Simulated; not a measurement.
# Pd4GaS8, PBEsol: a self-consistent calculation at fixed positions

Program: an electronic-structure code (development build), plane waves with its own PAW datasets. The cell is a known structure type with other elements put in, at an estimated volume. It was generated, and needn't be a real material.

## Input

Lengths are in Å, energies in eV and positions fractional. Keys for the starting density, mixing and convergence are left out.

```yaml
crystal:
  lattice:
    - [0.0, 4.800404, 4.800404]
    - [4.800404, 0.0, 4.800404]
    - [4.800404, 4.800404, 0.0]
  atoms:
    - { symbol: Pd, position: [0.606, 0.606, 0.606] }
    - { symbol: Pd, position: [0.182, 0.606, 0.606] }
    - { symbol: Pd, position: [0.606, 0.606, 0.182] }
    - { symbol: Pd, position: [0.606, 0.182, 0.606] }
    - { symbol: Ga, position: [0.0, 0.0, 0.0] }
    - { symbol: S, position: [0.3707, 0.3707, 0.3707] }
    - { symbol: S, position: [0.8879, 0.3707, 0.3707] }
    - { symbol: S, position: [0.3707, 0.3707, 0.8879] }
    - { symbol: S, position: [0.3707, 0.8879, 0.3707] }
    - { symbol: S, position: [0.8642, 0.8642, 0.8642] }
    - { symbol: S, position: [0.4074, 0.8642, 0.8642] }
    - { symbol: S, position: [0.8642, 0.8642, 0.4074] }
    - { symbol: S, position: [0.8642, 0.4074, 0.8642] }
kpoints:
  mp_grid: { grid: [3, 3, 3], shift: [0.0, 0.0, 0.0] }
magnetization:
  spin_polarized: false
scf:
  occupations: { method: gaussian, width: 0.0112 }
  lower_state_search: "off"
hamiltonian:
  pseudopotentials: { kind: paw }
  xc: pbesol
basis:
  ecutwfc: 420
```

## Result

- Free energy: -38450.2812 eV per cell, -2957.7139 eV per atom (its zero depends on the PAW datasets)
- Energy extrapolated to zero smearing: -38450.2796 eV per cell
- Valence electrons: 133
- k-points at the start of the run: 4
- Spin: not polarised

Electrons near each atom are the smooth valence density's integral over a sphere (radii in Å: Pd 1.40, Ga 1.40, S 1.32). The spheres may overlap, only waves up to 11 Å⁻¹ are summed, and the values aren't ionic charges.

| Atom | Electrons |
|---|---|
| Pd 1 | 17.72 |
| Pd 2 | 17.72 |
| Pd 3 | 17.72 |
| Pd 4 | 17.72 |
| Ga 5 | 12.47 |
| S 6 | 5.47 |
| S 7 | 5.47 |
| S 8 | 5.47 |
| S 9 | 5.47 |
| S 10 | 5.35 |
| S 11 | 5.35 |
| S 12 | 5.35 |
| S 13 | 5.35 |

Long-wave Fourier components of the smooth valence density, as its integral over the cell times exp(-iG·r), in electrons:

| h k l | d, Å | Re | Im |
|---|---|---|---|
| 0 0 1 | 5.543 | -19.7 | 15.5 |
| 0 1 0 | 5.543 | -19.7 | 15.5 |
| 1 0 0 | 5.543 | -19.7 | 15.5 |
| 1 1 1 | 5.543 | -19.7 | -15.5 |
| 0 1 1 | 4.800 | 21.8 | 0.00 |
| 1 0 1 | 4.800 | 21.8 | 0.00 |
| 1 1 0 | 4.800 | 21.8 | 0.00 |
| 0 1 -1 | 3.394 | 12.6 | 0.00 |
| 1 0 -1 | 3.394 | 12.6 | 0.00 |
| 1 1 2 | 3.394 | 12.6 | 0.00 |
| 1 2 1 | 3.394 | 12.6 | 0.00 |
| 1 -1 0 | 3.394 | 12.6 | 0.00 |
| 2 1 1 | 3.394 | 12.6 | 0.00 |
| 1 1 -1 | 2.895 | 20.3 | -15.4 |

This state isn't known to be the ground state.
